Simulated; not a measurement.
# Zn2I4Mn2K2P2, PBE: a self-consistent calculation at fixed positions

Program: an electronic-structure code (development build), plane waves with its own PAW datasets. The cell is a stack of two films. It was generated, and needn't be a real material.

## Input

Lengths are in Å, energies in eV and positions fractional. Keys for the starting density, mixing and convergence are left out.

```yaml
crystal:
  lattice:
    - [4.212498, -0.166651, 0.173993]
    - [-0.29798, 7.968863, -0.098756]
    - [0.488197, -0.15497, 12.131229]
  atoms:
    - { symbol: Zn, position: [0.072802, 0.686474, 0.066433] }
    - { symbol: Zn, position: [0.577383, 0.853557, 0.361071] }
    - { symbol: I, position: [0.565407, 0.499228, 0.226351] }
    - { symbol: I, position: [0.095915, 0.664163, 0.501574] }
    - { symbol: I, position: [0.078471, 0.027021, 0.217307] }
    - { symbol: I, position: [0.608443, 0.190462, 0.503179] }
    - { symbol: Mn, position: [0.411027, 0.780531, 0.903926] }
    - { symbol: Mn, position: [0.95317, 0.744798, 0.729421] }
    - { symbol: K, position: [0.469872, 0.425207, 0.712434] }
    - { symbol: K, position: [0.93596, 0.137772, 0.89558] }
    - { symbol: P, position: [0.432917, 0.945252, 0.718197] }
    - { symbol: P, position: [0.931561, 0.595952, 0.89868] }
kpoints:
  mp_grid: { grid: [4, 3, 2], shift: [0.5, 0.0, 0.5] }
magnetization:
  spin_polarized: false
scf:
  occupations: { method: fermi_dirac }
  lower_state_search: "off"
hamiltonian:
  pseudopotentials: { kind: paw }
  xc: pbe
basis:
  ecutwfc: 420
```

## Result

- Free energy: -49073.2802 eV per cell, -4089.4400 eV per atom (its zero depends on the PAW datasets)
- Energy extrapolated to zero smearing: -49073.0751 eV per cell
- Valence electrons: 150
- k-points at the start of the run: 12
- Spin: not polarised

Electrons near each atom are the smooth valence density's integral over a sphere (radii in Å: Zn 1.40, I 1.40, Mn 1.40, K 1.40, P 1.39). The spheres may overlap, only waves up to 11 Å⁻¹ are summed, and the values aren't ionic charges.

| Atom | Electrons |
|---|---|
| Zn 1 | 11.12 |
| Zn 2 | 10.72 |
| I 3 | 15.02 |
| I 4 | 15.03 |
| I 5 | 15.02 |
| I 6 | 15.05 |
| Mn 7 | 14.21 |
| Mn 8 | 14.21 |
| K 9 | 7.86 |
| K 10 | 7.82 |
| P 11 | 4.16 |
| P 12 | 4.55 |

Long-wave Fourier components of the smooth valence density, as its integral over the cell times exp(-iG·r), in electrons:

| h k l | d, Å | Re | Im |
|---|---|---|---|
| 0 0 1 | 12.099 | -6.17 | -1.79 |
| 0 1 0 | 7.949 | 0.66 | 37.6 |
| 0 1 -1 | 6.707 | 8.00 | 15.3 |
| 0 1 1 | 6.582 | -9.89 | 8.00 |
| 0 0 2 | 6.049 | -8.26 | 6.70 |
| 0 1 -2 | 4.862 | 7.56 | -14.0 |
| 0 1 2 | 4.767 | -9.52 | 11.9 |
| 1 0 0 | 4.193 | 1.22 | -1.59 |
| 1 0 1 | 4.064 | 13.1 | -4.75 |
| 0 0 3 | 4.033 | -22.6 | 10.6 |
| 0 2 0 | 3.975 | -17.1 | -19.3 |
| 1 0 -1 | 3.867 | 10.6 | -15.8 |
| 1 -1 0 | 3.830 | -9.05 | -17.9 |
| 0 2 -1 | 3.799 | 8.01 | 32.6 |

This state isn't known to be the ground state.
